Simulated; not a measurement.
# Ca3Al7Pt2, a composed functional: a self-consistent calculation at fixed positions

Program: an electronic-structure code (development build), plane waves with its own PAW datasets. The cell is a known structure type with other elements put in, at an estimated volume. It was generated, and needn't be a real material.

## Input

Lengths are in Å, energies in eV and positions fractional. Keys for the starting density, mixing and convergence are left out.

```yaml
crystal:
  lattice:
    - [2.807682, 4.863041, 0.0]
    - [-2.807682, 4.863041, 0.0]
    - [0.0, -3.242027, 8.931499]
  atoms:
    - { symbol: Ca, position: [0.1429, 0.1429, 0.4287] }
    - { symbol: Ca, position: [0.8571, 0.8571, 0.5713] }
    - { symbol: Al, position: [0.581, 0.581, 0.254] }
    - { symbol: Al, position: [0.092, 0.581, 0.254] }
    - { symbol: Al, position: [0.581, 0.092, 0.254] }
    - { symbol: Al, position: [0.908, 0.419, 0.746] }
    - { symbol: Al, position: [0.419, 0.419, 0.746] }
    - { symbol: Al, position: [0.419, 0.908, 0.746] }
    - { symbol: Al, position: [0.5, 0.5, 0.5] }
    - { symbol: Ca, position: [0.0, 0.0, 0.0] }
    - { symbol: Pt, position: [0.3356, 0.3356, 0.0068] }
    - { symbol: Pt, position: [0.6644, 0.6644, 0.9932] }
kpoints:
  mp_grid: { grid: [4, 4, 2], shift: [0.0, 0.0, 0.5] }
magnetization:
  spin_polarized: false
scf:
  occupations: { method: fermi_dirac, width: 0.0748 }
  lower_state_search: "off"
hamiltonian:
  pseudopotentials: { kind: paw }
  xc: { exchange: r2scan, correlation: pbe }
basis:
  ecutwfc: 500
```

## Result

- Free energy: -34323.8185 eV per cell, -2860.3182 eV per atom (its zero depends on the PAW datasets)
- Energy extrapolated to zero smearing: -34323.7759 eV per cell
- Valence electrons: 87
- k-points at the start of the run: 10
- Spin: not polarised

Electrons near each atom are the smooth valence density's integral over a sphere (radii in Å: Ca 1.40, Al 1.40, Pt 1.40). The spheres may overlap, only waves up to 11 Å⁻¹ are summed, and the values aren't ionic charges.

| Atom | Electrons |
|---|---|
| Ca 1 | 8.50 |
| Ca 2 | 8.50 |
| Al 3 | 2.08 |
| Al 4 | 2.08 |
| Al 5 | 2.08 |
| Al 6 | 2.08 |
| Al 7 | 2.08 |
| Al 8 | 2.08 |
| Al 9 | 2.16 |
| Ca 10 | 8.34 |
| Pt 11 | 16.92 |
| Pt 12 | 16.92 |

Long-wave Fourier components of the smooth valence density, as its integral over the cell times exp(-iG·r), in electrons:

| h k l | d, Å | Re | Im |
|---|---|---|---|
| 0 0 1 | 8.931 | 23.6 | 0.00 |
| 0 1 0 | 4.785 | -2.61 | 0.00 |
| 1 0 0 | 4.785 | -2.61 | 0.00 |
| 1 1 -1 | 4.785 | -2.62 | 0.00 |
| 0 1 -1 | 4.571 | -9.36 | 0.00 |
| 1 0 -1 | 4.571 | -9.36 | 0.00 |
| 1 1 0 | 4.571 | -9.37 | 0.00 |
| 0 0 2 | 4.466 | 37.7 | 0.00 |
| 0 1 1 | 3.935 | -17.9 | 0.00 |
| 1 0 1 | 3.935 | -17.9 | 0.00 |
| 1 1 -2 | 3.935 | -17.9 | 0.00 |
| 0 1 -2 | 3.601 | -6.67 | 0.00 |
| 1 0 -2 | 3.601 | -6.67 | 0.00 |
| 1 1 1 | 3.601 | -6.66 | 0.00 |

This state isn't known to be the ground state.
